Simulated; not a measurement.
# Pu2O2Br2, LC-ωPBE: a self-consistent calculation at fixed positions

Program: an electronic-structure code (development build), plane waves with its own PAW datasets. The cell matches entry 9009178 of the Crystallography Open Database, at 1.025 times its volume per atom.

## Input

Lengths are in Å, energies in eV and positions fractional. Keys for the starting density, mixing and convergence are left out.

```yaml
crystal:
  lattice:
    - [4.055146, 0.0, 0.0]
    - [0.0, 4.055146, 0.0]
    - [0.0, 0.0, 7.633393]
  atoms:
    - { symbol: Pu, position: [0.0, 0.5, 0.16], spin: 5.0 }
    - { symbol: Pu, position: [0.5, 0.0, 0.84], spin: -5.0 }
    - { symbol: O, position: [0.0, 0.0, 0.0], spin: 0.0 }
    - { symbol: O, position: [0.5, 0.5, 0.0], spin: 0.0 }
    - { symbol: Br, position: [0.0, 0.5, 0.64], spin: 0.0 }
    - { symbol: Br, position: [0.5, 0.0, 0.36], spin: 0.0 }
kpoints:
  mp_grid: { grid: [5, 5, 3], shift: [0, 0, 0] }
magnetization:
  spin_polarized: true
scf:
  occupations: { method: fermi_dirac }
hamiltonian:
  pseudopotentials: { kind: paw }
  xc: lc_wpbe
basis:
  ecutwfc: 420
```

## Result

- Free energy: -36830.4890 eV per cell, -6138.4148 eV per atom (its zero depends on the PAW datasets)
- Energy extrapolated to zero smearing: -36830.4890 eV per cell
- Valence electrons: 58
- k-points at the start of the run: 12
- Spin: collinear
- Total spin moment of the cell: about 0.0 μB

Electrons near each atom are the smooth valence density's integral over a sphere (radii in Å: Pu 1.40, O 0.95, Br 1.40). The spheres may overlap, only waves up to 11 Å⁻¹ are summed, and the values aren't ionic charges. The spin moments are the program's own, from other spheres that don't overlap.

| Atom | Electrons | Spin moment, μB |
|---|---|---|
| Pu 1 | 13.13 | 4.45 |
| Pu 2 | 13.13 | -4.45 |
| O 3 | 5.77 | 0.00 |
| O 4 | 5.77 | 0.00 |
| Br 5 | 6.16 | 0.00 |
| Br 6 | 6.16 | 0.00 |

Long-wave Fourier components of the smooth valence density, as the integral over the cell of the density times exp(-iG·r), in electrons:

| h k l | d, Å | Re | Im |
|---|---|---|---|
| 0 0 1 | 7.633 | 18.6 | 0.00 |
| 0 0 2 | 3.817 | 0.68 | 0.00 |
| 0 1 1 | 3.581 | 0.00 | 9.35 |
| 0 1 -1 | 3.581 | 0.00 | -9.37 |
| 1 0 1 | 3.581 | 0.00 | -9.35 |
| 1 0 -1 | 3.581 | 0.00 | 9.37 |
| 1 1 0 | 2.867 | -10.5 | 0.00 |
| 1 -1 0 | 2.867 | -10.5 | 0.00 |
| 0 1 2 | 2.779 | 0.00 | 17.1 |
| 0 1 -2 | 2.779 | 0.00 | -17.1 |
| 1 0 2 | 2.779 | 0.00 | -17.1 |
| 1 0 -2 | 2.779 | 0.00 | 17.1 |
| 1 1 1 | 2.684 | 4.46 | 0.00 |
| 1 1 -1 | 2.684 | 4.52 | 0.00 |

This state isn't known to be the ground state. An open f shell has many self-consistent states, and a run often ends in a higher one.
